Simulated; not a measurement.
# Ag5Sc, a composed functional: a self-consistent calculation at fixed positions

Program: an electronic-structure code (development build), plane waves with its own PAW datasets. The cell is a known structure type with other elements put in, at an estimated volume, with no exact symmetry. It was generated, and needn't be a real material.

## Input

Lengths are in Å, energies in eV and positions fractional. Keys for the starting density, mixing and convergence are left out.

```yaml
crystal:
  lattice:
    - [2.69954116, 4.63862775, 0.04971042]
    - [-2.68972046, 4.63295779, 0.04582433]
    - [0.00310112, 0.04401459, 4.19564634]
  atoms:
    - { symbol: Ag, position: [0.334075, 0.338416, 0.016272] }
    - { symbol: Ag, position: [0.661355, 0.683451, 0.022731] }
    - { symbol: Ag, position: [0.522626, 0.508409, 0.526174] }
    - { symbol: Ag, position: [0.478658, 0.985579, 0.412388] }
    - { symbol: Ag, position: [0.021857, 0.48841, 0.521848] }
    - { symbol: Sc, position: [0.05852, 0.961279, 0.982015] }
kpoints:
  mp_grid: { grid: [4, 4, 4], shift: [0.0, 0.0, 0.5] }
magnetization:
  spin_polarized: false
scf:
  occupations: { method: fermi_dirac }
  lower_state_search: "off"
hamiltonian:
  pseudopotentials: { kind: paw }
  xc: { exchange: { slater: 0.28, pbe: 0.72 }, correlation: lyp }
basis:
  ecutwfc: 420
```

## Result

- Free energy: -39791.2312 eV per cell, -6631.8719 eV per atom (its zero depends on the PAW datasets)
- Energy extrapolated to zero smearing: -39791.1668 eV per cell
- Valence electrons: 106
- k-points at the start of the run: 32
- Spin: not polarised

Electrons near each atom are the smooth valence density's integral over a sphere (radii in Å: Ag 1.40, Sc 1.40). The spheres may overlap, only waves up to 11 Å⁻¹ are summed, and the values aren't ionic charges.

| Atom | Electrons |
|---|---|
| Ag 1 | 18.50 |
| Ag 2 | 18.68 |
| Ag 3 | 18.46 |
| Ag 4 | 18.78 |
| Ag 5 | 18.41 |
| Sc 6 | 9.36 |

Long-wave Fourier components of the smooth valence density, as its integral over the cell times exp(-iG·r), in electrons:

| h k l | d, Å | Re | Im |
|---|---|---|---|
| 1 0 0 | 4.663 | -24.3 | -5.33 |
| 0 1 0 | 4.655 | -22.6 | 4.16 |
| 1 1 0 | 4.635 | -23.7 | -5.74 |
| 0 0 1 | 4.195 | -4.99 | -6.22 |
| 1 1 1 | 3.143 | 2.69 | 13.5 |
| 1 0 1 | 3.137 | 3.31 | 7.59 |
| 0 1 1 | 3.131 | 9.87 | -6.96 |
| 0 1 -1 | 3.102 | 7.76 | 10.1 |
| 1 0 -1 | 3.101 | 3.85 | -9.83 |
| 1 1 -1 | 3.079 | 5.60 | -5.18 |
| 1 -1 0 | 2.695 | 16.2 | -0.46 |
| 2 1 0 | 2.683 | 16.5 | 6.58 |
| 1 2 0 | 2.678 | 17.8 | -2.80 |
| 2 0 0 | 2.332 | 23.2 | -6.49 |

This state isn't known to be the ground state.
